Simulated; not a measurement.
# Ag2Cl2, PBE: a self-consistent calculation at fixed positions

Program: an electronic-structure code (development build), plane waves with its own PAW datasets. The cell is a known structure type with other elements put in, then strained and with its atoms displaced. It was generated, and needn't be a real material.

## Input

Lengths are in Å, energies in eV and positions fractional. Keys for the starting density, mixing and convergence are left out.

```yaml
crystal:
  lattice:
    - [4.283949, 0.024282, -0.024494]
    - [-2.120946, 3.582797, -0.03152]
    - [-0.040218, -0.08298, 6.654179]
  atoms:
    - { symbol: Ag, position: [0.400566, 0.680715, 0.003058] }
    - { symbol: Ag, position: [0.666589, 0.329097, 0.487922] }
    - { symbol: Cl, position: [0.341765, 0.689768, 0.414281] }
    - { symbol: Cl, position: [0.663921, 0.380012, 0.891996] }
kpoints:
  mp_grid: { grid: [5, 5, 3], shift: [0.5, 0.0, 0.5] }
magnetization:
  spin_polarized: false
scf:
  occupations: { method: methfessel_paxton, width: 0.2794 }
  lower_state_search: "off"
hamiltonian:
  pseudopotentials: { kind: paw }
  xc: pbe
basis:
  ecutwfc: 420
```

## Result

- Free energy: -17341.3801 eV per cell, -4335.3450 eV per atom (its zero depends on the PAW datasets)
- Energy extrapolated to zero smearing: -17341.3801 eV per cell
- Valence electrons: 52
- k-points at the start of the run: 38
- Spin: not polarised

Electrons near each atom are the smooth valence density's integral over a sphere (radii in Å: Ag 1.40, Cl 1.28). The spheres may overlap, only waves up to 11 Å⁻¹ are summed, and the values aren't ionic charges.

| Atom | Electrons |
|---|---|
| Ag 1 | 18.08 |
| Ag 2 | 18.04 |
| Cl 3 | 6.29 |
| Cl 4 | 6.34 |

Long-wave Fourier components of the smooth valence density, as its integral over the cell times exp(-iG·r), in electrons:

| h k l | d, Å | Re | Im |
|---|---|---|---|
| 0 0 1 | 6.652 | -0.44 | -0.93 |
| 1 0 0 | 3.698 | -23.6 | 4.13 |
| 1 -1 0 | 3.662 | -13.6 | 1.14 |
| 0 1 0 | 3.594 | -17.5 | 1.42 |
| 0 0 2 | 3.326 | 29.6 | 8.96 |
| 1 0 -1 | 3.264 | -0.87 | -14.5 |
| 1 -1 1 | 3.211 | 9.06 | 19.9 |
| 1 -1 -1 | 3.204 | 2.36 | 17.5 |
| 1 0 1 | 3.202 | -6.81 | -13.3 |
| 0 1 -1 | 3.195 | -3.05 | 18.9 |
| 0 1 1 | 3.130 | 2.46 | 17.9 |
| 1 0 -2 | 2.501 | -13.3 | 5.43 |
| 0 1 -2 | 2.472 | -11.9 | 4.27 |
| 1 -1 2 | 2.465 | -5.96 | -0.61 |

This state isn't known to be the ground state.
